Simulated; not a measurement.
# Zn2Al3O8, a composed functional: a self-consistent calculation at fixed positions

Program: an electronic-structure code (development build), plane waves with its own PAW datasets. The cell is a crystal's, with a point defect. It was generated, and needn't be a real material.

## Input

Lengths are in Å, energies in eV and positions fractional. Keys for the starting density, mixing and convergence are left out.

```yaml
crystal:
  lattice:
    - [0.099117, 3.935921, 3.977777]
    - [4.191556, -0.029243, 4.106137]
    - [4.080933, 3.953657, 0.08138]
  atoms:
    - { symbol: Zn, position: [0.140682, 0.13463, 0.109479] }
    - { symbol: Zn, position: [0.867113, 0.865125, 0.895847] }
    - { symbol: Al, position: [0.539369, 0.482855, 0.514377] }
    - { symbol: Al, position: [0.996475, 0.52378, 0.492028] }
    - { symbol: Al, position: [0.514804, 0.482972, 0.021203] }
    - { symbol: O, position: [0.27088, 0.24805, 0.286071] }
    - { symbol: O, position: [0.267504, 0.749006, 0.763472] }
    - { symbol: O, position: [0.245271, 0.277827, 0.736759] }
    - { symbol: O, position: [0.781311, 0.269608, 0.759671] }
    - { symbol: O, position: [0.733588, 0.226262, 0.274621] }
    - { symbol: O, position: [0.730871, 0.742251, 0.732902] }
    - { symbol: O, position: [0.222302, 0.702261, 0.273362] }
    - { symbol: O, position: [0.744067, 0.722469, 0.271484] }
kpoints:
  mp_grid: { grid: [4, 4, 4], shift: [0.0, 0.0, 0.0] }
magnetization:
  spin_polarized: false
scf:
  occupations: { method: tetrahedron }
  lower_state_search: "off"
hamiltonian:
  pseudopotentials: { kind: paw }
  xc:
    exchange: { pbe: { weight: 1.0, kappa: 1.152, mu: 0.1173 } }
    correlation: { pbe: { weight: 1.0, beta: 0.0581 } }
basis:
  ecutwfc: 420
```

## Result

- Free energy: -12600.1603 eV per cell, -969.2431 eV per atom (its zero depends on the PAW datasets)
- Valence electrons: 81
- k-points at the start of the run: 36
- Spin: not polarised

Electrons near each atom are the smooth valence density's integral over a sphere (radii in Å: Zn 1.40, Al 1.40, O 0.95). The spheres may overlap, only waves up to 11 Å⁻¹ are summed, and the values aren't ionic charges.

| Atom | Electrons |
|---|---|
| Zn 1 | 12.41 |
| Zn 2 | 12.60 |
| Al 3 | 3.23 |
| Al 4 | 4.75 |
| Al 5 | 3.67 |
| O 6 | 5.59 |
| O 7 | 5.58 |
| O 8 | 5.71 |
| O 9 | 5.81 |
| O 10 | 5.64 |
| O 11 | 5.64 |
| O 12 | 5.85 |
| O 13 | 5.83 |

Long-wave Fourier components of the smooth valence density, as its integral over the cell times exp(-iG·r), in electrons:

| h k l | d, Å | Re | Im |
|---|---|---|---|
| 0 1 0 | 4.737 | 5.52 | -0.17 |
| 1 1 1 | 4.691 | -5.07 | 0.33 |
| 0 0 1 | 4.570 | 10.4 | -0.22 |
| 1 0 0 | 4.542 | 11.1 | 0.18 |
| 0 1 1 | 4.082 | 2.19 | 0.22 |
| 1 1 0 | 3.997 | -2.29 | 0.97 |
| 1 0 1 | 3.959 | 0.10 | 0.41 |
| 1 2 1 | 2.933 | -18.1 | 0.82 |
| 1 -1 0 | 2.846 | 16.3 | 0.83 |
| 1 1 2 | 2.839 | -16.2 | 2.29 |
| 0 1 -1 | 2.829 | 16.4 | 0.73 |
| 2 1 1 | 2.797 | -15.7 | 0.12 |
| 1 0 -1 | 2.785 | 15.4 | -0.44 |
| 0 2 1 | 2.490 | -14.9 | 0.10 |

This state isn't known to be the ground state.
